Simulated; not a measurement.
# EuAu2Al2, PBE: a self-consistent calculation at fixed positions

Program: an electronic-structure code (development build), plane waves with its own PAW datasets. The cell is a known structure type with other elements put in, then strained and with its atoms displaced. It was generated, and needn't be a real material.

## Input

Lengths are in Å, energies in eV and positions fractional. Keys for the starting density, mixing and convergence are left out.

```yaml
crystal:
  lattice:
    - [2.198117, 3.569745, 0.172774]
    - [-2.166521, 3.551502, 0.054044]
    - [0.206243, 0.227474, 7.420975]
  atoms:
    - { symbol: Eu, position: [0.014763, 0.987903, 0.993006] }
    - { symbol: Au, position: [0.349906, 0.320932, 0.264366] }
    - { symbol: Au, position: [0.684945, 0.6474, 0.735617] }
    - { symbol: Al, position: [0.373901, 0.336181, 0.633314] }
    - { symbol: Al, position: [0.66385, 0.660145, 0.369593] }
kpoints:
  mp_grid: { grid: [5, 5, 3], shift: [0.0, 0.0, 0.0] }
magnetization:
  spin_polarized: false
scf:
  occupations: { method: fermi_dirac }
  lower_state_search: "off"
hamiltonian:
  pseudopotentials: { kind: paw }
  xc: pbe
basis:
  ecutwfc: 420
```

## Result

- Free energy: -36136.0446 eV per cell, -7227.2089 eV per atom (its zero depends on the PAW datasets)
- Energy extrapolated to zero smearing: -36135.5794 eV per cell
- Valence electrons: 61
- k-points at the start of the run: 38
- Spin: not polarised

Electrons near each atom are the smooth valence density's integral over a sphere (radii in Å: Eu 1.40, Au 1.40, Al 1.40). The spheres may overlap, only waves up to 11 Å⁻¹ are summed, and the values aren't ionic charges.

| Atom | Electrons |
|---|---|
| Eu 1 | 14.69 |
| Au 2 | 17.99 |
| Au 3 | 18.04 |
| Al 4 | 2.17 |
| Al 5 | 2.12 |

Long-wave Fourier components of the smooth valence density, as its integral over the cell times exp(-iG·r), in electrons:

| h k l | d, Å | Re | Im |
|---|---|---|---|
| 0 0 1 | 7.402 | 8.84 | 0.69 |
| 1 0 0 | 3.727 | -3.43 | 0.57 |
| 0 1 0 | 3.707 | -3.87 | -0.57 |
| 0 0 2 | 3.701 | -15.9 | 1.00 |
| 1 1 0 | 3.555 | -2.49 | 0.01 |
| 1 0 1 | 3.440 | -9.00 | 1.62 |
| 0 1 -1 | 3.333 | 32.8 | 2.62 |
| 0 1 1 | 3.296 | -8.59 | -0.79 |
| 1 1 1 | 3.285 | 32.7 | 0.15 |
| 1 0 -1 | 3.228 | 32.3 | -3.83 |
| 1 1 -1 | 3.130 | -9.13 | -0.52 |
| 1 0 2 | 2.737 | 22.1 | -1.48 |
| 1 1 2 | 2.647 | 15.5 | 0.48 |
| 0 1 -2 | 2.638 | 16.1 | 0.64 |

This state isn't known to be the ground state.
